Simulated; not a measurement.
# Ba2P2Ag2, a composed functional: a self-consistent calculation at fixed positions

Program: an electronic-structure code (development build), plane waves with its own PAW datasets. The cell is disordered. It was generated, and needn't be a real material.

## Input

Lengths are in Å, energies in eV and positions fractional. Keys for the starting density, mixing and convergence are left out.

```yaml
crystal:
  lattice:
    - [5.034571, -1.495147, -2.058491]
    - [0.3338, 5.290224, 0.396335]
    - [0.03514, -0.046044, 6.480743]
  atoms:
    - { symbol: Ba, position: [0.207467, 0.295027, 0.862203] }
    - { symbol: Ba, position: [0.564595, 0.383635, 0.455406] }
    - { symbol: P, position: [0.844374, 0.779115, 0.813855] }
    - { symbol: P, position: [0.553398, 0.935171, 0.163193] }
    - { symbol: Ag, position: [0.968722, 0.738015, 0.233934] }
    - { symbol: Ag, position: [0.365602, 0.83985, 0.654775] }
kpoints:
  mp_grid: { grid: [4, 4, 3], shift: [0.5, 0.0, 0.5] }
magnetization:
  spin_polarized: false
scf:
  occupations: { method: fermi_dirac, width: 0.1426 }
  lower_state_search: "off"
hamiltonian:
  pseudopotentials: { kind: paw }
  xc:
    exchange: { pbe: { weight: 1.0, kappa: 0.973, mu: 0.1721 } }
    correlation: pbesol
basis:
  ecutwfc: 420
```

## Result

- Free energy: -28458.7247 eV per cell, -4743.1208 eV per atom (its zero depends on the PAW datasets)
- Energy extrapolated to zero smearing: -28458.6047 eV per cell
- Valence electrons: 68
- k-points at the start of the run: 24
- Spin: not polarised

Electrons near each atom are the smooth valence density's integral over a sphere (radii in Å: Ba 1.40, P 1.39, Ag 1.40). The spheres may overlap, only waves up to 11 Å⁻¹ are summed, and the values aren't ionic charges.

| Atom | Electrons |
|---|---|
| Ba 1 | 7.41 |
| Ba 2 | 7.43 |
| P 3 | 4.34 |
| P 4 | 4.17 |
| Ag 5 | 17.98 |
| Ag 6 | 18.04 |

Long-wave Fourier components of the smooth valence density, as the integral over the cell of the density times exp(-iG·r), in electrons:

| h k l | d, Å | Re | Im |
|---|---|---|---|
| 0 0 1 | 6.050 | -6.53 | 0.92 |
| 0 1 0 | 5.166 | 4.87 | 24.7 |
| 1 0 0 | 5.130 | -0.52 | -8.47 |
| 1 0 -1 | 4.846 | -3.43 | 19.5 |
| 1 -1 0 | 4.138 | -5.83 | -13.9 |
| 0 1 -1 | 3.964 | -5.77 | -9.80 |
| 1 -1 -1 | 3.949 | 26.3 | 10.7 |
| 0 1 1 | 3.894 | 5.07 | 1.90 |
| 1 0 1 | 3.370 | 23.7 | -12.9 |
| 1 1 0 | 3.287 | -3.58 | 2.69 |
| 1 1 -1 | 3.228 | -32.1 | 4.75 |
| 1 0 -2 | 3.134 | -5.96 | -5.74 |
| 1 -1 1 | 3.053 | -7.18 | -5.11 |
| 0 0 2 | 3.025 | -16.8 | -9.23 |

This state isn't known to be the ground state.
